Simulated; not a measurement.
# C8Sc6Ir2, a composed functional: a self-consistent calculation at fixed positions

Program: an electronic-structure code (development build), plane waves with its own PAW datasets. The cell is strained, with displaced atoms. It was generated, and needn't be a real material.

## Input

Lengths are in Å, energies in eV and positions fractional. Keys for the starting density, mixing and convergence are left out.

```yaml
crystal:
  lattice:
    - [5.660824, -0.065599, 0.025295]
    - [2.902113, -6.178737, 0.140169]
    - [1.474054, 0.095138, -5.461576]
  atoms:
    - { symbol: C, position: [0.3013, 0.263481, 0.904597] }
    - { symbol: C, position: [0.457999, 0.266086, 0.074979] }
    - { symbol: C, position: [0.696718, 0.746206, 0.082128] }
    - { symbol: C, position: [0.552668, 0.746108, 0.925673] }
    - { symbol: C, position: [0.048547, 0.749791, 0.418201] }
    - { symbol: C, position: [0.215864, 0.746738, 0.595205] }
    - { symbol: C, position: [0.945017, 0.260368, 0.581043] }
    - { symbol: C, position: [0.785825, 0.251639, 0.422223] }
    - { symbol: Sc, position: [0.191334, 0.623871, 0.980541] }
    - { symbol: Sc, position: [0.799254, 0.365498, 0.992791] }
    - { symbol: Sc, position: [0.310602, 0.37138, 0.503804] }
    - { symbol: Sc, position: [0.689558, 0.617485, 0.496601] }
    - { symbol: Sc, position: [0.778516, 0.990176, 0.778476] }
    - { symbol: Sc, position: [0.239465, 0.000373, 0.235296] }
    - { symbol: Ir, position: [0.269283, 4.3e-05, 0.729014] }
    - { symbol: Ir, position: [0.737248, 0.996327, 0.272689] }
kpoints:
  mp_grid: { grid: [4, 3, 4], shift: [0.5, 0.5, 0.0] }
magnetization:
  spin_polarized: false
scf:
  occupations: { method: gaussian, width: 0.0377 }
  lower_state_search: "off"
hamiltonian:
  pseudopotentials: { kind: paw }
  xc: { exchange: pbe, correlation: lyp }
basis:
  ecutwfc: 420
```

## Result

- Free energy: -38678.0327 eV per cell, -2417.3770 eV per atom (its zero depends on the PAW datasets)
- Energy extrapolated to zero smearing: -38678.0318 eV per cell
- Valence electrons: 132
- k-points at the start of the run: 24
- Spin: not polarised

Electrons near each atom are the smooth valence density's integral over a sphere (radii in Å: C 1.06, Sc 1.40, Ir 1.40). The spheres may overlap, only waves up to 11 Å⁻¹ are summed, and the values aren't ionic charges.

| Atom | Electrons |
|---|---|
| C 1 | 4.08 |
| C 2 | 4.10 |
| C 3 | 4.30 |
| C 4 | 4.29 |
| C 5 | 4.00 |
| C 6 | 4.10 |
| C 7 | 4.15 |
| C 8 | 4.15 |
| Sc 9 | 9.85 |
| Sc 10 | 9.84 |
| Sc 11 | 9.84 |
| Sc 12 | 9.83 |
| Sc 13 | 9.97 |
| Sc 14 | 9.90 |
| Ir 15 | 16.32 |
| Ir 16 | 16.31 |

Long-wave Fourier components of the smooth valence density, as its integral over the cell times exp(-iG·r), in electrons:

| h k l | d, Å | Re | Im |
|---|---|---|---|
| 0 1 0 | 6.141 | 20.9 | 0.02 |
| 0 0 1 | 5.465 | -1.46 | 2.01 |
| 1 1 0 | 5.059 | 0.46 | 0.53 |
| 1 0 0 | 4.936 | -2.07 | 0.41 |
| 1 0 1 | 4.222 | 13.8 | 1.60 |
| 1 1 1 | 4.204 | 13.5 | 2.03 |
| 0 1 -1 | 4.168 | -1.12 | 1.51 |
| 0 1 1 | 4.001 | -1.20 | -0.77 |
| 1 1 -1 | 3.361 | -8.98 | 0.67 |
| 1 2 0 | 3.331 | -1.42 | -0.90 |
| 1 0 -1 | 3.280 | -13.2 | -0.06 |
| 1 -1 0 | 3.227 | 0.14 | -0.36 |
| 0 2 0 | 3.070 | 13.7 | 2.18 |
| 1 -1 1 | 3.034 | -8.02 | 0.38 |

This state isn't known to be the ground state.
